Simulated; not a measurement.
# SnCs2Br6, a composed functional: a self-consistent calculation at fixed positions

Program: an electronic-structure code (development build), plane waves with its own PAW datasets. The cell is a known structure type with other elements put in, at an estimated volume. It was generated, and needn't be a real material.

## Input

Lengths are in Å, energies in eV and positions fractional. Keys for the starting density, mixing and convergence are left out.

```yaml
crystal:
  lattice:
    - [0.0, 5.428496, 5.428496]
    - [5.428496, 0.0, 5.428496]
    - [5.428496, 5.428496, 0.0]
  atoms:
    - { symbol: Sn, position: [0.0, 0.0, 0.0] }
    - { symbol: Cs, position: [0.25, 0.25, 0.25] }
    - { symbol: Cs, position: [0.75, 0.75, 0.75] }
    - { symbol: Br, position: [0.765, 0.235, 0.235] }
    - { symbol: Br, position: [0.235, 0.765, 0.235] }
    - { symbol: Br, position: [0.235, 0.765, 0.765] }
    - { symbol: Br, position: [0.765, 0.235, 0.765] }
    - { symbol: Br, position: [0.235, 0.235, 0.765] }
    - { symbol: Br, position: [0.765, 0.765, 0.235] }
kpoints:
  mp_grid: { grid: [3, 3, 3], shift: [0.0, 0.0, 0.0] }
magnetization:
  spin_polarized: false
scf:
  occupations: { method: fermi_dirac, width: 0.1457 }
  lower_state_search: "off"
hamiltonian:
  pseudopotentials: { kind: paw }
  xc:
    exchange: { pbe: { weight: 1.0, kappa: 0.841, mu: 0.2037 } }
    correlation: { pbe: { weight: 1.0, beta: 0.0493 } }
basis:
  ecutwfc: 420
```

## Result

- Free energy: -34043.7043 eV per cell, -3782.6338 eV per atom (its zero depends on the PAW datasets)
- Energy extrapolated to zero smearing: -34043.7036 eV per cell
- Valence electrons: 74
- k-points at the start of the run: 4
- Spin: not polarised

Electrons near each atom are the smooth valence density's integral over a sphere (radii in Å: Sn 1.40, Cs 1.40, Br 1.40). The spheres may overlap, only waves up to 11 Å⁻¹ are summed, and the values aren't ionic charges.

| Atom | Electrons |
|---|---|
| Sn 1 | 12.34 |
| Cs 2 | 6.68 |
| Cs 3 | 6.68 |
| Br 4 | 6.12 |
| Br 5 | 6.12 |
| Br 6 | 6.12 |
| Br 7 | 6.12 |
| Br 8 | 6.12 |
| Br 9 | 6.12 |

Long-wave Fourier components of the smooth valence density, as its integral over the cell times exp(-iG·r), in electrons:

| h k l | d, Å | Re | Im |
|---|---|---|---|
| 0 0 1 | 6.268 | 15.2 | 0.00 |
| 0 1 0 | 6.268 | 15.2 | 0.00 |
| 1 0 0 | 6.268 | 15.2 | 0.00 |
| 1 1 1 | 6.268 | 15.2 | 0.00 |
| 0 1 1 | 5.428 | 9.97 | 0.00 |
| 1 0 1 | 5.428 | 9.97 | 0.00 |
| 1 1 0 | 5.428 | 9.97 | 0.00 |
| 0 1 -1 | 3.838 | 10.4 | 0.00 |
| 1 0 -1 | 3.838 | 10.4 | 0.00 |
| 1 1 2 | 3.838 | 10.4 | 0.00 |
| 1 2 1 | 3.838 | 10.4 | 0.00 |
| 1 -1 0 | 3.838 | 10.4 | 0.00 |
| 2 1 1 | 3.838 | 10.4 | 0.00 |
| 0 1 2 | 3.273 | 7.99 | 0.00 |

This state isn't known to be the ground state.
